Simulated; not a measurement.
# Ca2AlF3O2, r2SCAN: a self-consistent calculation at fixed positions

Program: an electronic-structure code (development build), plane waves with its own PAW datasets. The system is an isolated atom, molecule or cluster in a periodic box.

## Input

Lengths are in Å, energies in eV and positions fractional. Keys for the starting density, mixing and convergence are left out.

```yaml
crystal:
  lattice:
    - [15.515146, 0.0, 0.0]
    - [0.0, 15.564831, 0.0]
    - [0.0, 0.0, 16.32232]
  atoms:
    - { symbol: Ca, position: [0.61697314, 0.61819581, 0.50793726] }
    - { symbol: Ca, position: [0.518858505, 0.456975712, 0.364085345] }
    - { symbol: Al, position: [0.477004032, 0.469040809, 0.59619328] }
    - { symbol: F, position: [0.533793425, 0.567864964, 0.631993893] }
    - { symbol: F, position: [0.542642309, 0.486107203, 0.498943365] }
    - { symbol: O, position: [0.38302686, 0.533340202, 0.551597624] }
    - { symbol: F, position: [0.553544417, 0.402029798, 0.635914655] }
    - { symbol: O, position: [0.415805437, 0.38180419, 0.548241275] }
kpoints:
  mp_grid: { grid: [1, 1, 1], shift: [0.0, 0.0, 0.0] }
magnetization:
  spin_polarized: false
scf:
  occupations: { method: cold, width: 0.0996 }
  lower_state_search: "off"
hamiltonian:
  pseudopotentials: { kind: paw }
  xc: r2scan
basis:
  ecutwfc: 500
```

## Result

- Free energy: -7747.8208 eV per cell, -968.4776 eV per atom (its zero depends on the PAW datasets)
- Energy extrapolated to zero smearing: -7747.8183 eV per cell
- Valence electrons: 56
- k-points at the start of the run: 1
- Spin: not polarised

Electrons near each atom are the smooth valence density's integral over a sphere (radii in Å: Ca 1.40, Al 1.40, F 0.96, O 0.95). The spheres may overlap, only waves up to 11 Å⁻¹ are summed, and the values aren't ionic charges.

| Atom | Electrons |
|---|---|
| Ca 1 | 8.20 |
| Ca 2 | 8.21 |
| Al 3 | 3.94 |
| F 4 | 6.74 |
| F 5 | 6.77 |
| O 6 | 5.39 |
| F 7 | 6.78 |
| O 8 | 5.42 |

Long-wave Fourier components of the smooth valence density, as its integral over the cell times exp(-iG·r), in electrons:

| h k l | d, Å | Re | Im |
|---|---|---|---|
| 0 0 1 | 16.322 | -46.0 | 9.34 |
| 0 1 0 | 15.565 | -48.4 | -1.43 |
| 1 0 0 | 15.515 | -49.1 | 5.33 |
| 0 1 1 | 11.264 | 39.7 | -7.33 |
| 0 1 -1 | 11.264 | 39.4 | 7.47 |
| 1 0 1 | 11.245 | 40.0 | -11.9 |
| 1 0 -1 | 11.245 | 39.5 | 4.25 |
| 1 1 0 | 10.988 | 38.6 | -1.52 |
| 1 -1 0 | 10.988 | 46.8 | -6.50 |
| 1 1 1 | 9.115 | -30.5 | 7.77 |
| 1 1 -1 | 9.115 | -29.8 | -4.67 |
| 1 -1 1 | 9.115 | -39.1 | 10.4 |
| 1 -1 -1 | 9.115 | -38.4 | -2.50 |
| 0 0 2 | 8.161 | 23.2 | -15.0 |

This state isn't known to be the ground state.
